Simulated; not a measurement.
# CuCoP2O7, r2SCAN: a self-consistent calculation at fixed positions

Program: an electronic-structure code (development build), plane waves with its own PAW datasets. The cell is disordered. It was generated, and needn't be a real material.

## Input

Lengths are in Å, energies in eV and positions fractional. Keys for the starting density, mixing and convergence are left out.

```yaml
crystal:
  lattice:
    - [5.812699, 0.688404, 0.357791]
    - [-0.285333, 4.510671, 0.884292]
    - [-0.391847, 0.031351, 4.895301]
  atoms:
    - { symbol: Cu, position: [0.135858, 0.78914, 0.302678] }
    - { symbol: Co, position: [0.077633, 0.466923, 0.862358] }
    - { symbol: P, position: [0.453667, 0.08892, 0.975041] }
    - { symbol: P, position: [0.629051, 0.585614, 0.923396] }
    - { symbol: O, position: [0.787402, 0.016277, 0.743579] }
    - { symbol: O, position: [0.130298, 0.983846, 0.765647] }
    - { symbol: O, position: [0.344625, 0.324063, 0.536142] }
    - { symbol: O, position: [0.774431, 0.572351, 0.475244] }
    - { symbol: O, position: [0.470402, 0.91519, 0.551149] }
    - { symbol: O, position: [0.981779, 0.287049, 0.33744] }
    - { symbol: O, position: [0.742674, 0.004988, 0.29995] }
kpoints:
  mp_grid: { grid: [3, 4, 4], shift: [0.5, 0.5, 0.0] }
magnetization:
  spin_polarized: false
scf:
  occupations: { method: fermi_dirac }
  lower_state_search: "off"
hamiltonian:
  pseudopotentials: { kind: paw }
  xc: r2scan
total_charge: -2
basis:
  ecutwfc: 500
```

## Result

- Free energy: -17215.2642 eV per cell, -1565.0240 eV per atom (its zero depends on the PAW datasets)
- Energy extrapolated to zero smearing: -17215.1114 eV per cell
- Valence electrons: 90
- k-points at the start of the run: 24
- Spin: not polarised

Electrons near each atom are the smooth valence density's integral over a sphere (radii in Å: Cu 1.40, Co 1.39, P 1.39, O 0.95). The spheres may overlap, only waves up to 11 Å⁻¹ are summed, and the values aren't ionic charges.

| Atom | Electrons |
|---|---|
| Cu 1 | 18.10 |
| Co 2 | 16.10 |
| P 3 | 4.34 |
| P 4 | 4.20 |
| O 5 | 5.40 |
| O 6 | 5.44 |
| O 7 | 5.43 |
| O 8 | 5.37 |
| O 9 | 5.40 |
| O 10 | 5.36 |
| O 11 | 5.37 |

Long-wave Fourier components of the smooth valence density, as its integral over the cell times exp(-iG·r), in electrons:

| h k l | d, Å | Re | Im |
|---|---|---|---|
| 1 0 0 | 5.849 | 21.7 | -11.4 |
| 0 0 1 | 4.807 | -9.50 | 0.36 |
| 0 1 0 | 4.499 | 1.56 | 7.99 |
| 1 0 -1 | 3.772 | 6.32 | 1.64 |
| 1 1 0 | 3.694 | -4.99 | 7.77 |
| 0 1 1 | 3.681 | 4.69 | -11.4 |
| 1 0 1 | 3.658 | 3.96 | -5.03 |
| 1 -1 0 | 3.451 | -15.1 | 0.31 |
| 1 1 1 | 3.163 | -2.30 | -15.6 |
| 1 -1 -1 | 3.069 | 7.45 | 1.35 |
| 0 1 -1 | 2.994 | -19.1 | 2.24 |
| 2 0 0 | 2.924 | 0.18 | -20.1 |
| 1 1 -1 | 2.740 | -7.65 | 18.8 |
| 1 -1 1 | 2.596 | -14.3 | 11.5 |

This state isn't known to be the ground state.
